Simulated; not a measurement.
# B2Be4O6F2, r2SCAN: a self-consistent calculation at fixed positions

Program: an electronic-structure code (development build), plane waves with its own PAW datasets. The cell is a known structure type with other elements put in, at an estimated volume, with no exact symmetry. It was generated, and needn't be a real material.

## Input

Lengths are in Å, energies in eV and positions fractional. Keys for the starting density, mixing and convergence are left out.

```yaml
crystal:
  lattice:
    - [4.42606932, 0.01561642, -0.04031719]
    - [-2.19951102, 3.83422133, -0.02339099]
    - [-2.28402031, 1.17870814, 8.32320247]
  atoms:
    - { symbol: B, position: [0.77214, 0.284134, 0.243527] }
    - { symbol: B, position: [0.295713, 0.763546, 0.737877] }
    - { symbol: Be, position: [0.405643, 0.555718, 0.278192] }
    - { symbol: Be, position: [0.041438, 0.896143, 0.202229] }
    - { symbol: Be, position: [0.500622, 0.395978, 0.678704] }
    - { symbol: Be, position: [0.968141, 0.102326, 0.801646] }
    - { symbol: O, position: [0.070163, 0.267038, 0.272604] }
    - { symbol: O, position: [0.768092, 0.539891, 0.259925] }
    - { symbol: O, position: [0.45764, 0.951946, 0.269216] }
    - { symbol: O, position: [0.933484, 0.774571, 0.768509] }
    - { symbol: O, position: [0.242592, 0.459443, 0.7395] }
    - { symbol: O, position: [0.534158, 0.05956, 0.730896] }
    - { symbol: F, position: [0.494662, 0.491269, 0.522599] }
    - { symbol: F, position: [0.966273, 0.967434, 0.001276] }
kpoints:
  mp_grid: { grid: [5, 5, 2], shift: [0.0, 0.5, 0.0] }
magnetization:
  spin_polarized: false
scf:
  occupations: { method: fermi_dirac }
  lower_state_search: "off"
hamiltonian:
  pseudopotentials: { kind: paw }
  xc: r2scan
basis:
  ecutwfc: 500
```

## Result

- Free energy: -5731.4660 eV per cell, -409.3904 eV per atom (its zero depends on the PAW datasets)
- Energy extrapolated to zero smearing: -5731.4660 eV per cell
- Valence electrons: 64
- k-points at the start of the run: 26
- Spin: not polarised

Electrons near each atom are the smooth valence density's integral over a sphere (radii in Å: B 1.15, Be 1.31, O 0.95, F 0.96). The spheres may overlap, only waves up to 11 Å⁻¹ are summed, and the values aren't ionic charges.

| Atom | Electrons |
|---|---|
| B 1 | 6.31 |
| B 2 | 5.94 |
| Be 3 | 4.60 |
| Be 4 | 4.20 |
| Be 5 | 6.62 |
| Be 6 | 4.96 |
| O 7 | 6.14 |
| O 8 | 6.25 |
| O 9 | 5.95 |
| O 10 | 5.86 |
| O 11 | 6.22 |
| O 12 | 6.20 |
| F 13 | 6.89 |
| F 14 | 6.79 |

Long-wave Fourier components of the smooth valence density, as the integral over the cell of the density times exp(-iG·r), in electrons:

| h k l | d, Å | Re | Im |
|---|---|---|---|
| 0 0 1 | 8.315 | -2.38 | 0.97 |
| 0 0 2 | 4.157 | -24.8 | 0.09 |
| 0 1 0 | 3.809 | -0.39 | 0.44 |
| 1 0 0 | 3.786 | -0.04 | 0.29 |
| 1 -1 -1 | 3.782 | 1.60 | -3.56 |
| 1 0 -1 | 3.703 | 8.26 | 4.17 |
| 1 -1 0 | 3.651 | 7.16 | -0.05 |
| 0 1 1 | 3.648 | 6.62 | 3.77 |
| 0 1 -1 | 3.304 | 16.9 | 2.00 |
| 1 -1 -2 | 3.266 | 16.5 | 0.57 |
| 1 0 1 | 3.235 | 18.2 | 0.35 |
| 1 0 -2 | 3.087 | 0.64 | -2.45 |
| 1 -1 1 | 3.028 | 0.79 | 1.45 |
| 0 1 2 | 3.011 | -0.28 | 2.81 |

This state isn't known to be the ground state.
